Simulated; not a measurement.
# Li2Be2B2O6, PBE: a self-consistent calculation at fixed positions

Program: an electronic-structure code (development build), plane waves with its own PAW datasets. The cell is a slab in vacuum. It was generated, and needn't be a real material.

## Input

Lengths are in Å, energies in eV and positions fractional. Keys for the starting density, mixing and convergence are left out.

```yaml
crystal:
  lattice:
    - [5.807223, 0.0, 0.0]
    - [1.822029, -4.286808, 0.0]
    - [0.0, 0.0, 15.602551]
  atoms:
    - { symbol: Li, position: [0.193466, 0.241674, 0.064516] }
    - { symbol: Li, position: [0.94648, 0.211966, 0.190522] }
    - { symbol: Be, position: [0.445716, 0.088553, 0.210798] }
    - { symbol: Be, position: [0.677484, 0.367935, 0.028042] }
    - { symbol: B, position: [0.345401, 0.650991, 0.148835] }
    - { symbol: B, position: [0.793339, 0.807324, 0.116904] }
    - { symbol: O, position: [0.299188, 0.919733, 0.155195] }
    - { symbol: O, position: [0.831651, 0.478488, 0.087128] }
    - { symbol: O, position: [0.36765, 0.464957, 0.212196] }
    - { symbol: O, position: [0.776693, 0.971437, 0.047791] }
    - { symbol: O, position: [0.746739, 0.857768, 0.193438] }
    - { symbol: O, position: [0.381209, 0.535473, 0.061833] }
kpoints:
  mp_grid: { grid: [4, 4, 1], shift: [0.5, 0.5, 0.0] }
magnetization:
  spin_polarized: false
scf:
  occupations: { method: fermi_dirac }
  lower_state_search: "off"
hamiltonian:
  pseudopotentials: { kind: paw }
  xc: pbe
basis:
  ecutwfc: 420
```

## Result

- Free energy: -4319.6947 eV per cell, -359.9746 eV per atom (its zero depends on the PAW datasets)
- Energy extrapolated to zero smearing: -4319.6947 eV per cell
- Valence electrons: 52
- k-points at the start of the run: 8
- Spin: not polarised

Electrons near each atom are the smooth valence density's integral over a sphere (radii in Å: Li 1.40, Be 1.31, B 1.15, O 0.95). The spheres may overlap, only waves up to 11 Å⁻¹ are summed, and the values aren't ionic charges.

| Atom | Electrons |
|---|---|
| Li 1 | 3.14 |
| Li 2 | 2.87 |
| Be 3 | 3.49 |
| Be 4 | 3.64 |
| B 5 | 6.55 |
| B 6 | 5.93 |
| O 7 | 6.16 |
| O 8 | 5.89 |
| O 9 | 5.97 |
| O 10 | 5.93 |
| O 11 | 6.04 |
| O 12 | 5.85 |

Long-wave Fourier components of the smooth valence density, as its integral over the cell times exp(-iG·r), in electrons:

| h k l | d, Å | Re | Im |
|---|---|---|---|
| 0 0 1 | 15.603 | 33.1 | -33.7 |
| 0 0 2 | 7.801 | -0.49 | -34.6 |
| 1 0 0 | 5.345 | -5.22 | 2.26 |
| 0 0 3 | 5.201 | -13.0 | -12.9 |
| 1 0 1 | 5.056 | -2.63 | 7.85 |
| 1 0 -1 | 5.056 | -1.13 | -0.85 |
| 1 0 2 | 4.409 | 3.95 | 7.33 |
| 1 0 -2 | 4.409 | 1.78 | 2.65 |
| 0 1 0 | 4.287 | -2.21 | 4.93 |
| 1 1 0 | 4.253 | 1.64 | 4.39 |
| 0 1 1 | 4.134 | 2.17 | 3.32 |
| 0 1 -1 | 4.134 | -6.04 | 1.92 |
| 1 1 1 | 4.104 | 3.60 | 1.48 |
| 1 1 -1 | 4.104 | -0.74 | 2.28 |

This state isn't known to be the ground state.
